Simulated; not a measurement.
# N8S8Sr4C8, r2SCAN: a self-consistent calculation at fixed positions

Program: an electronic-structure code (development build), plane waves with its own PAW datasets. The cell is a slab in vacuum. It was generated, and needn't be a real material.

## Input

Lengths are in Å, energies in eV and positions fractional. Keys for the starting density, mixing and convergence are left out.

```yaml
crystal:
  lattice:
    - [9.854727, 0.0, 0.0]
    - [4.756524, 8.8197, 0.0]
    - [0.0, 0.0, 22.94546155]
  atoms:
    - { symbol: "N", position: [0.871052, 0.606742, 0.41391911] }
    - { symbol: "N", position: [0.308896, 0.745589, 0.54917742] }
    - { symbol: "N", position: [0.252323, 0.077339, 0.49776883] }
    - { symbol: "N", position: [0.679601, 0.219407, 0.62802695] }
    - { symbol: "N", position: [0.529306, 0.526487, 0.44191057] }
    - { symbol: "N", position: [0.963859, 0.667285, 0.57693096] }
    - { symbol: "N", position: [0.579571, 0.194146, 0.49556931] }
    - { symbol: "N", position: [0.013122, 0.329659, 0.62955637] }
    - { symbol: S, position: [0.628979, 0.799403, 0.487223] }
    - { symbol: S, position: [0.064285, 0.940105, 0.62295526] }
    - { symbol: S, position: [0.971681, 0.930943, 0.46914776] }
    - { symbol: S, position: [0.40945, 0.069077, 0.60238626] }
    - { symbol: S, position: [0.761611, 0.336608, 0.37044363] }
    - { symbol: S, position: [0.203301, 0.46789, 0.5037454] }
    - { symbol: S, position: [0.438536, 0.193047, 0.38965596] }
    - { symbol: S, position: [0.858691, 0.343427, 0.52515916] }
    - { symbol: Sr, position: [0.321631, 0.825124, 0.43543474] }
    - { symbol: Sr, position: [0.749723, 0.966256, 0.57017228] }
    - { symbol: Sr, position: [0.08008, 0.309242, 0.42230781] }
    - { symbol: Sr, position: [0.511233, 0.451231, 0.55495909] }
    - { symbol: C, position: [0.770355, 0.683418, 0.44520163] }
    - { symbol: C, position: [0.202778, 0.824342, 0.5787021] }
    - { symbol: C, position: [0.88443, 0.934097, 0.40397251] }
    - { symbol: C, position: [0.317847, 0.076362, 0.54119116] }
    - { symbol: C, position: [0.627721, 0.446472, 0.4119999] }
    - { symbol: C, position: [0.061622, 0.58094, 0.54750057] }
    - { symbol: C, position: [0.522429, 0.192035, 0.4527285] }
    - { symbol: C, position: [0.945257, 0.331604, 0.58502859] }
kpoints:
  mp_grid: { grid: [2, 2, 1], shift: [0.0, 0.5, 0.0] }
magnetization:
  spin_polarized: false
scf:
  occupations: { method: fermi_dirac, width: 0.0136 }
  lower_state_search: "off"
hamiltonian:
  pseudopotentials: { kind: paw }
  xc: r2scan
efield:
  axis: 3
  dipole_correction: true
basis:
  ecutwfc: 500
```

## Result

- Free energy: -26558.3281 eV per cell, -948.5117 eV per atom (its zero depends on the PAW datasets)
- Energy extrapolated to zero smearing: -26558.3192 eV per cell
- Valence electrons: 160
- k-points at the start of the run: 2
- Spin: not polarised

Electrons near each atom are the smooth valence density's integral over a sphere (radii in Å: N 1.02, S 1.32, Sr 1.40, C 1.06). The spheres may overlap, only waves up to 11 Å⁻¹ are summed, and the values aren't ionic charges.

| Atom | Electrons |
|---|---|
| N 1 | 5.32 |
| N 2 | 5.36 |
| N 3 | 5.34 |
| N 4 | 4.27 |
| N 5 | 5.43 |
| N 6 | 5.33 |
| N 7 | 5.44 |
| N 8 | 5.11 |
| S 9 | 5.68 |
| S 10 | 5.56 |
| S 11 | 5.44 |
| S 12 | 5.58 |
| S 13 | 5.77 |
| S 14 | 5.67 |
| S 15 | 5.60 |
| S 16 | 5.77 |
| Sr 17 | 7.91 |
| Sr 18 | 7.97 |
| Sr 19 | 7.93 |
| Sr 20 | 7.95 |
| C 21 | 4.85 |
| C 22 | 4.77 |
| C 23 | 3.34 |
| C 24 | 4.74 |
| C 25 | 5.03 |
| C 26 | 4.87 |
| C 27 | 4.93 |
| C 28 | 4.78 |

Long-wave Fourier components of the smooth valence density, as the integral over the cell of the density times exp(-iG·r), in electrons:

| h k l | d, Å | Re | Im |
|---|---|---|---|
| 0 0 1 | 22.945 | -140 | 4.07 |
| 0 0 2 | 11.473 | 90.5 | -5.40 |
| 0 1 0 | 8.820 | 1.15 | -12.3 |
| 1 0 0 | 8.674 | 1.08 | 4.72 |
| 1 1 0 | 8.532 | 3.24 | -1.85 |
| 0 1 1 | 8.232 | -0.99 | 15.3 |
| 0 1 -1 | 8.232 | 0.05 | 0.19 |
| 1 0 1 | 8.113 | 4.76 | 3.89 |
| 1 0 -1 | 8.113 | -3.11 | -8.45 |
| 1 1 1 | 7.997 | -6.34 | 4.01 |
| 1 1 -1 | 7.997 | 3.01 | -1.91 |
| 0 0 3 | 7.649 | -33.5 | 3.27 |
| 0 1 2 | 6.992 | -0.11 | -8.33 |
| 0 1 -2 | 6.992 | -1.90 | 13.2 |

This state isn't known to be the ground state.
